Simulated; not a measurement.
# V2N2, r2SCAN with spin-orbit coupling: a self-consistent calculation at fixed positions

Program: an electronic-structure code (development build), plane waves with its own PAW datasets. The cell is strained, with displaced atoms. It was generated, and needn't be a real material.

## Input

Lengths are in Å, energies in eV and positions fractional. Keys for the starting density, mixing and convergence are left out.

```yaml
crystal:
  lattice:
    - [-2.078668, -0.012969, 2.067666]
    - [2.074086, 0.020031, 2.063084]
    - [0.033, 4.17213, 0.007062]
  atoms:
    - { symbol: V, position: [0.00016, 0.027397, 0.993776], spin: 2, spin_axis: [-0.70897, -0.00442, 0.70522] }
    - { symbol: V, position: [0.513487, 0.487586, 0.499256], spin: 2, spin_axis: [-0.70897, -0.00442, 0.70522] }
    - { symbol: "N", position: [0.981063, 0.008452, 0.502002] }
    - { symbol: "N", position: [0.512824, 0.471251, 0.980908] }
kpoints:
  mp_grid: { grid: [6, 6, 4], shift: [0.0, 0.0, 0.0] }
magnetization:
  noncollinear: true
  spin_orbit: true
scf:
  occupations: { method: fermi_dirac, width: 0.0227 }
hamiltonian:
  pseudopotentials: { kind: paw_fr }
  xc: r2scan
basis:
  ecutwfc: 500
```

## Result

- Free energy: -6606.5875 eV per cell, -1651.6469 eV per atom (its zero depends on the PAW datasets)
- Energy extrapolated to zero smearing: -6606.5839 eV per cell
- Valence electrons: 36
- k-points at the start of the run: 144
- Spin: spinor wavefunctions
- Total spin moment of the cell: about (0.0, 0.0, 0.0) μB

Electrons near each atom are the smooth valence density's integral over a sphere (radii in Å: V 1.40, N 1.02). The spheres may overlap, only waves up to 11 Å⁻¹ are summed, and the values aren't ionic charges. The spin moments are the program's own, under a smooth weight round each atom that overlaps its neighbours', so an atom can show some of a neighbour's spin and they needn't add up to the total.

| Atom | Electrons | Spin moment (x, y, z), μB |
|---|---|---|
| V 1 | 13.03 | 0.77, 0.01, -0.77 |
| V 2 | 13.00 | -0.74, -0.01, 0.73 |
| N 3 | 5.12 | -0.02, 0.00, 0.02 |
| N 4 | 5.14 | 0.03, 0.00, -0.03 |

Long-wave Fourier components of the smooth valence density, as the integral over the cell of the density times exp(-iG·r), in electrons:

| h k l | d, Å | Re | Im |
|---|---|---|---|
| 0 0 1 | 4.172 | -0.04 | 0.90 |
| 1 0 0 | 2.932 | 0.02 | 1.38 |
| 0 1 0 | 2.925 | -0.04 | -2.87 |
| 0 1 1 | 2.410 | 8.40 | -1.02 |
| 1 0 -1 | 2.409 | 8.39 | -0.72 |
| 1 0 1 | 2.389 | 8.28 | -0.71 |
| 0 1 -1 | 2.380 | 8.11 | -1.01 |
| 0 0 2 | 2.086 | 16.3 | 1.00 |
| 1 -1 0 | 2.076 | 16.1 | -0.15 |
| 1 1 0 | 2.065 | 16.2 | -0.69 |
| 1 -1 -1 | 1.871 | -0.06 | 0.51 |
| 1 1 1 | 1.853 | -0.08 | -0.36 |
| 1 1 -1 | 1.848 | -0.10 | -1.23 |
| 1 -1 1 | 1.847 | -0.04 | 1.36 |

This state isn't known to be the ground state.
